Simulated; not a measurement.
# Re2O4, PBE +U: a self-consistent calculation at fixed positions

Program: an electronic-structure code (development build), plane waves with its own PAW datasets. The cell is a known structure type with other elements put in, at an estimated volume. It was generated, and needn't be a real material.

## Input

Lengths are in Å, energies in eV and positions fractional. Keys for the starting density, mixing and convergence are left out.

```yaml
crystal:
  lattice:
    - [4.76578069, 0.0, 0.0]
    - [0.0, 4.76578069, 0.0]
    - [0.0, 0.0, 3.13279393]
  atoms:
    - { symbol: Re, position: [0.0, 0.0, 0.0], spin: 3.0 }
    - { symbol: Re, position: [0.5, 0.5, 0.5], spin: 3.0 }
    - { symbol: O, position: [0.304, 0.304, 0.0] }
    - { symbol: O, position: [0.696, 0.696, 0.0] }
    - { symbol: O, position: [0.804, 0.196, 0.5] }
    - { symbol: O, position: [0.196, 0.804, 0.5] }
kpoints:
  mp_grid: { grid: [4, 4, 6], shift: [0.5, 0.5, 0.0] }
magnetization:
  spin_polarized: true
scf:
  occupations: { method: fermi_dirac }
hamiltonian:
  pseudopotentials: { kind: paw }
  xc: pbe
  hubbard:
    projectors: all-electron-ortho-atomic
    sites: [{ species: Re, l: d, u_eff: 1.85 }]
basis:
  ecutwfc: 420
```

## Result

- Free energy: -24000.0377 eV per cell, -4000.0063 eV per atom (its zero depends on the PAW datasets)
- Energy extrapolated to zero smearing: -24000.0272 eV per cell
- Valence electrons: 54
- k-points at the start of the run: 48 (the crystal's symmetry wasn't imposed)
- Spin: collinear
- Total spin moment of the cell: about 0.0 μB

Electrons near each atom are the smooth valence density's integral over a sphere (radii in Å: Re 1.40, O 0.95). The spheres may overlap, only waves up to 11 Å⁻¹ are summed, and the values aren't ionic charges. The spin moments are the program's own, from other spheres that don't overlap.

| Atom | Electrons | Spin moment, μB |
|---|---|---|
| Re 1 | 13.81 | -1.38 |
| Re 2 | 13.80 | 1.38 |
| O 3 | 5.76 | 0.06 |
| O 4 | 5.76 | 0.06 |
| O 5 | 5.76 | -0.06 |
| O 6 | 5.76 | -0.06 |

Long-wave Fourier components of the smooth valence density, as its integral over the cell times exp(-iG·r), in electrons:

| h k l | d, Å | Re | Im |
|---|---|---|---|
| 1 1 0 | 3.370 | 20.0 | 0.00 |
| 1 -1 0 | 3.370 | 20.0 | 0.00 |
| 0 1 1 | 2.618 | 8.53 | 0.00 |
| 0 1 -1 | 2.618 | 8.53 | 0.00 |
| 1 0 1 | 2.618 | 8.53 | 0.00 |
| 1 0 -1 | 2.618 | 8.53 | 0.00 |
| 0 2 0 | 2.383 | 0.83 | 0.00 |
| 2 0 0 | 2.383 | 0.83 | 0.00 |
| 1 1 1 | 2.295 | -12.7 | 0.00 |
| 1 1 -1 | 2.295 | -12.7 | 0.00 |
| 1 -1 1 | 2.295 | 12.7 | 0.00 |
| 1 -1 -1 | 2.295 | 12.7 | 0.00 |
| 1 2 0 | 2.131 | 7.77 | 0.00 |
| 1 -2 0 | 2.131 | -7.77 | 0.00 |

This state isn't known to be the ground state.
